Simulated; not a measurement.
# Hg2Ir2Pb2, HSE06: a self-consistent calculation at fixed positions

Program: an electronic-structure code (development build), plane waves with its own PAW datasets. The cell is a known structure type with other elements put in, at an estimated volume. It was generated, and needn't be a real material.

## Input

Lengths are in Å, energies in eV and positions fractional. Keys for the starting density, mixing and convergence are left out.

```yaml
crystal:
  lattice:
    - [4.626321, 0.0, 0.0]
    - [-2.313161, 4.006513, 0.0]
    - [0.0, 0.0, 6.94278]
  atoms:
    - { symbol: Hg, position: [0.3333, 0.6667, 0.25] }
    - { symbol: Hg, position: [0.6666, 0.3333, 0.75] }
    - { symbol: Ir, position: [0.0, 0.0, 0.0], spin: 1.0 }
    - { symbol: Ir, position: [0.0, 0.0, 0.5], spin: 1.0 }
    - { symbol: Pb, position: [0.3333, 0.6667, 0.75] }
    - { symbol: Pb, position: [0.6666, 0.3333, 0.25] }
kpoints:
  mp_grid: { grid: [3, 3, 2], shift: [0, 0, 0] }
magnetization:
  spin_polarized: true
scf:
  occupations: { method: methfessel_paxton, width: 0.2831 }
hamiltonian:
  pseudopotentials: { kind: paw }
  xc: hse06
basis:
  ecutwfc: 420
```

## Result

The hybrid ran on the mesh above. Its free energy and density were then corrected to a 5×5×3 mesh, by adding the change that a PBE run showed between the two meshes.

- Free energy: -75321.4447 eV per cell, -12553.5741 eV per atom (its zero depends on the PAW datasets)
- Valence electrons: 102
- k-points at the start of the run: 8
- Spin: collinear
- Total spin moment of the cell: about 0.1 μB

Electrons near each atom are the smooth valence density's integral over a sphere (radii in Å: Hg 1.40, Ir 1.40, Pb 1.40). The spheres may overlap, only waves up to 11 Å⁻¹ are summed, and the values aren't ionic charges. The spin moments are the program's own, from other spheres that don't overlap.

| Atom | Electrons | Spin moment, μB |
|---|---|---|
| Hg 1 | 18.72 | 0.00 |
| Hg 2 | 18.72 | 0.00 |
| Ir 3 | 15.68 | 0.07 |
| Ir 4 | 15.68 | 0.07 |
| Pb 5 | 12.13 | 0.00 |
| Pb 6 | 12.13 | 0.00 |

Long-wave Fourier components of the smooth valence density, as its integral over the cell times exp(-iG·r), in electrons:

| h k l | d, Å | Re | Im |
|---|---|---|---|
| 0 1 0 | 4.006 | 0.40 | 0.00 |
| 1 0 0 | 4.006 | 0.38 | -0.01 |
| 1 -1 0 | 4.006 | 0.38 | -0.01 |
| 0 0 2 | 3.471 | -22.1 | 0.00 |
| 0 1 1 | 3.470 | 9.27 | 0.00 |
| 0 1 -1 | 3.470 | -9.27 | 0.00 |
| 1 0 1 | 3.470 | -9.27 | 0.00 |
| 1 0 -1 | 3.470 | 9.27 | 0.00 |
| 1 -1 1 | 3.470 | 9.27 | 0.00 |
| 1 -1 -1 | 3.470 | -9.27 | 0.00 |
| 0 1 2 | 2.624 | 34.7 | 0.00 |
| 0 1 -2 | 2.624 | 34.7 | 0.00 |
| 1 0 2 | 2.624 | 34.7 | 0.01 |
| 1 0 -2 | 2.624 | 34.7 | 0.01 |

This state isn't known to be the ground state.
